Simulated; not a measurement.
# DyP, PBE: a self-consistent calculation at fixed positions

Program: an electronic-structure code (development build), plane waves with its own PAW datasets. The cell is a known structure type with other elements put in, at an estimated volume. It was generated, and needn't be a real material.

## Input

Lengths are in Å, energies in eV and positions fractional. Keys for the starting density, mixing and convergence are left out.

```yaml
crystal:
  lattice:
    - [0.0, 2.759797, 2.759797]
    - [2.759797, 0.0, 2.759797]
    - [2.759797, 2.759797, 0.0]
  atoms:
    - { symbol: Dy, position: [0.0, 0.0, 0.0] }
    - { symbol: P, position: [0.5, 0.5, 0.5] }
kpoints:
  mp_grid: { grid: [6, 6, 6], shift: [0.0, 0.0, 0.0] }
magnetization:
  spin_polarized: false
scf:
  occupations: { method: cold, width: 0.0776 }
  lower_state_search: "off"
hamiltonian:
  pseudopotentials: { kind: paw }
  xc: pbe
basis:
  ecutwfc: 420
```

## Result

- Free energy: -11359.7341 eV per cell, -5679.8671 eV per atom (its zero depends on the PAW datasets)
- Energy extrapolated to zero smearing: -11359.7409 eV per cell
- Valence electrons: 25
- k-points at the start of the run: 16
- Spin: not polarised

Electrons near each atom are the smooth valence density's integral over a sphere (radii in Å: Dy 1.40, P 1.39). The spheres may overlap, only waves up to 11 Å⁻¹ are summed, and the values aren't ionic charges.

| Atom | Electrons |
|---|---|
| Dy 1 | 17.99 |
| P 2 | 4.65 |

Long-wave Fourier components of the smooth valence density, as its integral over the cell times exp(-iG·r), in electrons:

| h k l | d, Å | Re | Im |
|---|---|---|---|
| 0 0 1 | 3.187 | 11.1 | 0.00 |
| 0 1 0 | 3.187 | 11.1 | 0.00 |
| 1 0 0 | 3.187 | 11.1 | 0.00 |
| 1 1 1 | 3.187 | 11.1 | 0.00 |
| 0 1 1 | 2.760 | 13.3 | 0.00 |
| 1 0 1 | 2.760 | 13.3 | 0.00 |
| 1 1 0 | 2.760 | 13.3 | 0.00 |
| 0 1 -1 | 1.952 | 8.58 | 0.00 |
| 1 0 -1 | 1.952 | 8.58 | 0.00 |
| 1 1 2 | 1.952 | 8.58 | 0.00 |
| 1 2 1 | 1.952 | 8.58 | 0.00 |
| 1 -1 0 | 1.952 | 8.58 | 0.00 |
| 2 1 1 | 1.952 | 8.58 | 0.00 |
| 0 1 2 | 1.664 | 6.73 | 0.00 |

A later search on this cell and these settings reached a state 3.6 meV per atom lower, so the state above isn't the ground state.
